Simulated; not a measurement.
# Ga2Na6O8, r2SCAN: a self-consistent calculation at fixed positions

Program: an electronic-structure code (development build), plane waves with its own PAW datasets. The cell is a known structure type with other elements put in, at an estimated volume. It was generated, and needn't be a real material.

## Input

Lengths are in Å, energies in eV and positions fractional. Keys for the starting density, mixing and convergence are left out.

```yaml
crystal:
  lattice:
    - [0.0, 4.766011, 3.290282]
    - [0.0, -4.766011, 3.290282]
    - [6.580653, 0.0, -3.290282]
  atoms:
    - { symbol: Ga, position: [0.1315, 0.1315, 0.263] }
    - { symbol: Ga, position: [0.8685, 0.8685, 0.737] }
    - { symbol: Na, position: [0.614, 0.614, 0.228] }
    - { symbol: Na, position: [0.386, 0.386, 0.772] }
    - { symbol: Na, position: [0.5, 0.0, 0.0] }
    - { symbol: Na, position: [0.0, 0.5, 0.0] }
    - { symbol: Na, position: [0.75, 0.25, 0.5] }
    - { symbol: Na, position: [0.25, 0.75, 0.5] }
    - { symbol: O, position: [0.75, 0.75, 0.0] }
    - { symbol: O, position: [0.25, 0.25, 0.0] }
    - { symbol: O, position: [0.5, 0.5, 0.5] }
    - { symbol: O, position: [0.0, 0.0, 0.5] }
    - { symbol: O, position: [0.3869, 0.9157, 0.3026] }
    - { symbol: O, position: [0.6131, 0.0843, 0.6974] }
    - { symbol: O, position: [0.9157, 0.3869, 0.3026] }
    - { symbol: O, position: [0.0843, 0.6131, 0.6974] }
kpoints:
  mp_grid: { grid: [4, 4, 3], shift: [0.5, 0.5, 0.5] }
magnetization:
  spin_polarized: false
scf:
  occupations: { method: fermi_dirac }
  lower_state_search: "off"
hamiltonian:
  pseudopotentials: { kind: paw }
  xc: r2scan
basis:
  ecutwfc: 500
```

## Result

- Free energy: -21055.6812 eV per cell, -1315.9801 eV per atom (its zero depends on the PAW datasets)
- Energy extrapolated to zero smearing: -21055.3546 eV per cell
- Valence electrons: 128
- k-points at the start of the run: 16
- Spin: not polarised

Electrons near each atom are the smooth valence density's integral over a sphere (radii in Å: Ga 1.40, Na 1.40, O 0.95). The spheres may overlap, only waves up to 11 Å⁻¹ are summed, and the values aren't ionic charges.

| Atom | Electrons |
|---|---|
| Ga 1 | 11.53 |
| Ga 2 | 11.53 |
| Na 3 | 8.47 |
| Na 4 | 8.47 |
| Na 5 | 8.32 |
| Na 6 | 8.32 |
| Na 7 | 8.95 |
| Na 8 | 8.95 |
| O 9 | 5.51 |
| O 10 | 5.51 |
| O 11 | 5.48 |
| O 12 | 5.48 |
| O 13 | 5.46 |
| O 14 | 5.46 |
| O 15 | 5.46 |
| O 16 | 5.46 |

Long-wave Fourier components of the smooth valence density, as its integral over the cell times exp(-iG·r), in electrons:

| h k l | d, Å | Re | Im |
|---|---|---|---|
| 0 0 1 | 6.581 | -7.20 | 0.00 |
| 0 1 0 | 5.008 | 4.14 | 0.00 |
| 0 1 -1 | 5.008 | 4.14 | 0.00 |
| 1 0 0 | 5.008 | 4.14 | 0.00 |
| 1 0 -1 | 5.008 | 4.14 | 0.00 |
| 1 -1 0 | 4.766 | 6.47 | 0.00 |
| 1 -1 1 | 3.860 | 7.14 | 0.00 |
| 1 -1 -1 | 3.860 | 7.14 | 0.00 |
| 0 1 1 | 3.409 | -8.90 | 0.00 |
| 0 1 -2 | 3.409 | -8.90 | 0.00 |
| 1 0 1 | 3.409 | -8.90 | 0.00 |
| 1 0 -2 | 3.409 | -8.90 | 0.00 |
| 0 0 2 | 3.290 | -0.02 | 0.00 |
| 1 1 -1 | 3.290 | 4.46 | 0.00 |

This state isn't known to be the ground state.
